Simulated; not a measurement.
# ReBr6K2, r2SCAN: a self-consistent calculation at fixed positions

Program: an electronic-structure code (development build), plane waves with its own PAW datasets. The cell is strained, with displaced atoms. It was generated, and needn't be a real material.

## Input

Lengths are in Å, energies in eV and positions fractional. Keys for the starting density, mixing and convergence are left out.

```yaml
crystal:
  lattice:
    - [0.171701, 5.264306, 5.223424]
    - [5.347172, 0.099196, 5.295929]
    - [5.367764, 5.357404, 0.078603]
  atoms:
    - { symbol: Re, position: [0.028043, 0.988262, 0.996944] }
    - { symbol: Br, position: [0.745784, 0.25543, 0.27704] }
    - { symbol: Br, position: [0.226064, 0.808226, 0.197567] }
    - { symbol: Br, position: [0.270178, 0.782765, 0.727531] }
    - { symbol: Br, position: [0.776047, 0.234138, 0.783] }
    - { symbol: Br, position: [0.266345, 0.191965, 0.799385] }
    - { symbol: Br, position: [0.752343, 0.776283, 0.24152] }
    - { symbol: K, position: [0.225507, 0.255902, 0.243437] }
    - { symbol: K, position: [0.716476, 0.791603, 0.753422] }
kpoints:
  mp_grid: { grid: [3, 3, 3], shift: [0.5, 0.5, 0.5] }
magnetization:
  spin_polarized: false
scf:
  occupations: { method: fermi_dirac }
  lower_state_search: "off"
hamiltonian:
  pseudopotentials: { kind: paw }
  xc: r2scan
basis:
  ecutwfc: 500
```

## Result

- Free energy: -30730.1980 eV per cell, -3414.4664 eV per atom (its zero depends on the PAW datasets)
- Energy extrapolated to zero smearing: -30730.0335 eV per cell
- Valence electrons: 75
- k-points at the start of the run: 14
- Spin: not polarised

Electrons near each atom are the smooth valence density's integral over a sphere (radii in Å: Re 1.40, Br 1.40, K 1.40). The spheres may overlap, only waves up to 11 Å⁻¹ are summed, and the values aren't ionic charges.

| Atom | Electrons |
|---|---|
| Re 1 | 13.96 |
| Br 2 | 6.06 |
| Br 3 | 6.55 |
| Br 4 | 6.13 |
| Br 5 | 6.17 |
| Br 6 | 6.31 |
| Br 7 | 6.13 |
| K 8 | 7.78 |
| K 9 | 7.80 |

Long-wave Fourier components of the smooth valence density, as the integral over the cell of the density times exp(-iG·r), in electrons:

| h k l | d, Å | Re | Im |
|---|---|---|---|
| 1 1 1 | 6.197 | 13.6 | -1.31 |
| 0 0 1 | 6.074 | 16.3 | 0.18 |
| 0 1 0 | 6.044 | 20.7 | 0.38 |
| 1 0 0 | 5.933 | 12.3 | -2.00 |
| 0 1 1 | 5.267 | 8.64 | 3.46 |
| 1 0 1 | 5.259 | 9.21 | -7.70 |
| 1 1 0 | 5.219 | 8.16 | -5.32 |
| 1 1 2 | 3.791 | 14.5 | 0.05 |
| 1 2 1 | 3.762 | 13.9 | -0.65 |
| 2 1 1 | 3.705 | 13.3 | 0.09 |
| 0 1 -1 | 3.704 | 15.3 | -2.41 |
| 1 -1 0 | 3.655 | 12.7 | -1.26 |
| 1 0 -1 | 3.655 | 13.3 | -0.69 |
| 1 2 2 | 3.232 | 14.2 | -0.61 |

This state isn't known to be the ground state.
